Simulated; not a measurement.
# BiAg2, r2SCAN: a self-consistent calculation at fixed positions

Program: an electronic-structure code (development build), plane waves with its own PAW datasets. The cell is a known structure type with other elements put in, at an estimated volume. It was generated, and needn't be a real material.

## Input

Lengths are in Å, energies in eV and positions fractional. Keys for the starting density, mixing and convergence are left out.

```yaml
crystal:
  lattice:
    - [1.78703, 3.095226, 0.0]
    - [-1.78703, 3.095226, 0.0]
    - [0.0, 0.0, 5.748511]
  atoms:
    - { symbol: Bi, position: [0.0, 0.0, 0.0] }
    - { symbol: Ag, position: [0.3333, 0.3334, 0.25] }
    - { symbol: Ag, position: [0.6667, 0.6666, 0.75] }
kpoints:
  mp_grid: { grid: [6, 6, 3], shift: [0.0, 0.0, 0.0] }
magnetization:
  spin_polarized: false
scf:
  occupations: { method: fermi_dirac }
  lower_state_search: "off"
hamiltonian:
  pseudopotentials: { kind: paw }
  xc: r2scan
basis:
  ecutwfc: 500
```

## Result

- Free energy: -27614.8225 eV per cell, -9204.9408 eV per atom (its zero depends on the PAW datasets)
- Energy extrapolated to zero smearing: -27614.8075 eV per cell
- Valence electrons: 53
- k-points at the start of the run: 34
- Spin: not polarised

Electrons near each atom are the smooth valence density's integral over a sphere (radii in Å: Bi 1.40, Ag 1.40). The spheres may overlap, only waves up to 11 Å⁻¹ are summed, and the values aren't ionic charges.

| Atom | Electrons |
|---|---|
| Bi 1 | 13.45 |
| Ag 2 | 18.39 |
| Ag 3 | 18.39 |

Long-wave Fourier components of the smooth valence density, as its integral over the cell times exp(-iG·r), in electrons:

| h k l | d, Å | Re | Im |
|---|---|---|---|
| 0 0 1 | 5.748 | 12.3 | 0.00 |
| 0 1 0 | 3.095 | -4.71 | 0.00 |
| 1 0 0 | 3.095 | -4.69 | 0.00 |
| 1 1 0 | 3.095 | -4.69 | 0.00 |
| 0 0 2 | 2.874 | -17.0 | 0.00 |
| 0 1 1 | 2.725 | -13.3 | 0.00 |
| 0 1 -1 | 2.725 | 27.3 | 0.00 |
| 1 0 1 | 2.725 | -13.3 | 0.00 |
| 1 0 -1 | 2.725 | 27.3 | 0.00 |
| 1 1 1 | 2.725 | 27.3 | 0.00 |
| 1 1 -1 | 2.725 | -13.3 | 0.00 |
| 0 1 2 | 2.106 | 13.6 | 0.00 |
| 0 1 -2 | 2.106 | 13.9 | 0.00 |
| 1 0 2 | 2.106 | 13.6 | 0.00 |

This state isn't known to be the ground state.
